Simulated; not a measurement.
# Pr6Sn2, PBE: a self-consistent calculation at fixed positions

Program: an electronic-structure code (development build), plane waves with its own PAW datasets. The cell is disordered. It was generated, and needn't be a real material.

## Input

Lengths are in Å, energies in eV and positions fractional. Keys for the starting density, mixing and convergence are left out.

```yaml
crystal:
  lattice:
    - [5.893904, 1.150084, -0.289178]
    - [0.68777, 6.559947, 0.150291]
    - [-0.272344, 0.065083, 6.928395]
  atoms:
    - { symbol: Pr, position: [0.1996, 0.312453, 0.082065] }
    - { symbol: Pr, position: [0.747424, 0.973593, 0.07911] }
    - { symbol: Pr, position: [0.108661, 0.422354, 0.600581] }
    - { symbol: Pr, position: [0.668435, 0.505607, 0.243817] }
    - { symbol: Pr, position: [0.990652, 0.951386, 0.652231] }
    - { symbol: Pr, position: [0.567351, 0.707848, 0.686155] }
    - { symbol: Sn, position: [0.266, 0.844151, 0.041655] }
    - { symbol: Sn, position: [0.528969, 0.151198, 0.437599] }
kpoints:
  mp_grid: { grid: [3, 3, 3], shift: [0.5, 0.5, 0.5] }
magnetization:
  spin_polarized: false
scf:
  occupations: { method: fermi_dirac }
  lower_state_search: "off"
hamiltonian:
  pseudopotentials: { kind: paw }
  xc: pbe
basis:
  ecutwfc: 420
```

## Result

- Free energy: -53651.9810 eV per cell, -6706.4976 eV per atom (its zero depends on the PAW datasets)
- Energy extrapolated to zero smearing: -53650.7616 eV per cell
- Valence electrons: 106
- k-points at the start of the run: 14
- Spin: not polarised

Electrons near each atom are the smooth valence density's integral over a sphere (radii in Å: Pr 1.40, Sn 1.40). The spheres may overlap, only waves up to 11 Å⁻¹ are summed, and the values aren't ionic charges.

| Atom | Electrons |
|---|---|
| Pr 1 | 10.51 |
| Pr 2 | 10.52 |
| Pr 3 | 10.54 |
| Pr 4 | 10.55 |
| Pr 5 | 10.56 |
| Pr 6 | 10.49 |
| Sn 7 | 12.47 |
| Sn 8 | 12.50 |

Long-wave Fourier components of the smooth valence density, as its integral over the cell times exp(-iG·r), in electrons:

| h k l | d, Å | Re | Im |
|---|---|---|---|
| 0 0 1 | 6.899 | 0.67 | -4.11 |
| 0 1 0 | 6.302 | 7.77 | 0.96 |
| 1 0 0 | 5.724 | -6.15 | -2.02 |
| 1 1 0 | 5.041 | -4.71 | 0.56 |
| 0 1 1 | 4.786 | -5.03 | 12.4 |
| 1 0 -1 | 4.632 | -1.66 | -20.1 |
| 0 1 -1 | 4.530 | 18.1 | 7.23 |
| 1 0 1 | 4.209 | 8.19 | 2.04 |
| 1 1 -1 | 4.153 | 3.40 | -8.56 |
| 1 1 1 | 3.992 | 8.95 | -6.74 |
| 1 -1 0 | 3.725 | 3.67 | 4.84 |
| 0 0 2 | 3.449 | 9.91 | -27.3 |
| 1 -1 -1 | 3.418 | 11.2 | -0.83 |
| 1 2 0 | 3.186 | 27.0 | 32.5 |

This state isn't known to be the ground state.
